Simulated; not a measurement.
# Ta2O9SrBa3, r2SCAN: a self-consistent calculation at fixed positions

Program: an electronic-structure code (development build), plane waves with its own PAW datasets. The cell is a slab in vacuum. It was generated, and needn't be a real material.

## Input

Lengths are in Å, energies in eV and positions fractional. Keys for the starting density, mixing and convergence are left out.

```yaml
crystal:
  lattice:
    - [5.747133, 0.0, 0.0]
    - [0.042514, 7.283066, 0.0]
    - [0.0, 0.0, 21.21057917]
  atoms:
    - { symbol: Ta, position: [0.622762, 0.172851, 0.51925132] }
    - { symbol: Ta, position: [0.114675, 0.836773, 0.59925658] }
    - { symbol: O, position: [0.877958, 0.33926, 0.47821054] }
    - { symbol: O, position: [0.367532, 0.333752, 0.48136358] }
    - { symbol: O, position: [0.616434, 0.338478, 0.59664324] }
    - { symbol: O, position: [0.370819, 0.66461, 0.40460985] }
    - { symbol: O, position: [0.127178, 0.662178, 0.51891193] }
    - { symbol: O, position: [0.874357, 0.669624, 0.40074342] }
    - { symbol: Sr, position: [0.110186, 0.508138, 0.44247297] }
    - { symbol: Ba, position: [0.101259, 0.003365, 0.4445852] }
    - { symbol: O, position: [0.872251, 0.996959, 0.56298862] }
    - { symbol: O, position: [0.628635, 0.999043, 0.44134099] }
    - { symbol: O, position: [0.368768, 0.997117, 0.56211152] }
    - { symbol: Ba, position: [0.60728, 0.668535, 0.52066946] }
    - { symbol: Ba, position: [0.108675, 0.341081, 0.59875614] }
kpoints:
  mp_grid: { grid: [3, 3, 1], shift: [0.0, 0.5, 0.0] }
magnetization:
  spin_polarized: false
scf:
  occupations: { method: fermi_dirac, width: 0.1343 }
  lower_state_search: "off"
hamiltonian:
  pseudopotentials: { kind: paw }
  xc: r2scan
efield:
  axis: 3
  dipole_correction: true
  amplitude: 0.086
basis:
  ecutwfc: 500
```

## Result

- Free energy: -46456.7214 eV per cell, -3097.1148 eV per atom (its zero depends on the PAW datasets)
- Energy extrapolated to zero smearing: -46456.4414 eV per cell
- Valence electrons: 120
- k-points at the start of the run: 5
- Spin: not polarised

Electrons near each atom are the smooth valence density's integral over a sphere (radii in Å: Ta 1.40, O 0.95, Sr 1.40, Ba 1.40). The spheres may overlap, only waves up to 11 Å⁻¹ are summed, and the values aren't ionic charges.

| Atom | Electrons |
|---|---|
| Ta 1 | 11.34 |
| Ta 2 | 11.13 |
| O 3 | 5.74 |
| O 4 | 5.71 |
| O 5 | 5.64 |
| O 6 | 5.43 |
| O 7 | 5.71 |
| O 8 | 5.46 |
| Sr 9 | 9.24 |
| Ba 10 | 7.35 |
| O 11 | 5.73 |
| O 12 | 5.58 |
| O 13 | 5.69 |
| Ba 14 | 7.37 |
| Ba 15 | 7.34 |

Long-wave Fourier components of the smooth valence density, as its integral over the cell times exp(-iG·r), in electrons:

| h k l | d, Å | Re | Im |
|---|---|---|---|
| 0 0 1 | 21.211 | -108 | 7.11 |
| 0 0 2 | 10.605 | 76.9 | -10.2 |
| 0 1 0 | 7.283 | 1.45 | 0.84 |
| 0 0 3 | 7.070 | -38.8 | 8.22 |
| 0 1 1 | 6.888 | 3.77 | 6.45 |
| 0 1 -1 | 6.888 | -7.15 | -4.75 |
| 0 1 2 | 6.004 | -6.35 | -14.7 |
| 0 1 -2 | 6.004 | 10.4 | 4.72 |
| 1 0 0 | 5.747 | 7.84 | -5.10 |
| 1 0 1 | 5.547 | -3.75 | 4.86 |
| 1 0 -1 | 5.547 | -7.45 | 2.12 |
| 0 0 4 | 5.303 | 6.09 | -2.99 |
| 0 1 3 | 5.073 | 5.56 | 20.9 |
| 0 1 -3 | 5.073 | -8.85 | -1.93 |

This state isn't known to be the ground state.
